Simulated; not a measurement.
# ZnNiCu2, RPBE: a self-consistent calculation at fixed positions

Program: an electronic-structure code (development build), plane waves with its own PAW datasets. The cell is strained, with displaced atoms. It was generated, and needn't be a real material.

## Input

Lengths are in Å, energies in eV and positions fractional. Keys for the starting density, mixing and convergence are left out.

```yaml
crystal:
  lattice:
    - [3.667971, -0.115868, 0.044437]
    - [-0.115868, 3.678504, -0.002641]
    - [0.044437, -0.002641, 3.651849]
  atoms:
    - { symbol: Zn, position: [0.542445, 0.421724, 0.002425] }
    - { symbol: Ni, position: [0.044871, 0.003038, 0.985094] }
    - { symbol: Cu, position: [0.02996, 0.535069, 0.529007] }
    - { symbol: Cu, position: [0.456037, 0.050003, 0.519394] }
kpoints:
  mp_grid: { grid: [5, 5, 5], shift: [0.0, 0.0, 0.0] }
magnetization:
  spin_polarized: false
scf:
  occupations: { method: tetrahedron }
  lower_state_search: "off"
hamiltonian:
  pseudopotentials: { kind: paw }
  xc: rpbe
basis:
  ecutwfc: 420
```

## Result

- Free energy: -22429.3171 eV per cell, -5607.3293 eV per atom (its zero depends on the PAW datasets)
- Valence electrons: 68
- k-points at the start of the run: 63
- Spin: not polarised

Electrons near each atom are the smooth valence density's integral over a sphere (radii in Å: Zn 1.40, Ni 1.38, Cu 1.40). The spheres may overlap, only waves up to 11 Å⁻¹ are summed, and the values aren't ionic charges.

| Atom | Electrons |
|---|---|
| Zn 1 | 11.68 |
| Ni 2 | 17.81 |
| Cu 3 | 18.78 |
| Cu 4 | 18.93 |

Long-wave Fourier components of the smooth valence density, as the integral over the cell of the density times exp(-iG·r), in electrons:

| h k l | d, Å | Re | Im |
|---|---|---|---|
| 0 1 0 | 3.673 | 6.25 | -6.15 |
| 1 0 0 | 3.662 | 5.59 | -8.94 |
| 0 0 1 | 3.651 | -7.07 | 6.03 |
| 1 -1 0 | 2.679 | -7.07 | -16.9 |
| 1 0 1 | 2.617 | 5.73 | 6.80 |
| 0 1 -1 | 2.590 | 5.99 | -3.11 |
| 0 1 1 | 2.589 | 5.88 | -2.20 |
| 1 0 -1 | 2.555 | 3.13 | 2.58 |
| 1 1 0 | 2.515 | -6.32 | 3.80 |
| 1 -1 1 | 2.179 | 38.6 | -2.98 |
| 1 -1 -1 | 2.142 | 36.0 | 1.95 |
| 1 1 1 | 2.087 | 38.3 | -9.26 |
| 1 1 -1 | 2.055 | 39.0 | -4.21 |
| 0 2 0 | 1.837 | 31.1 | -6.19 |

This state isn't known to be the ground state. Spin polarisation was switched off, and a magnetic state may lie much lower.
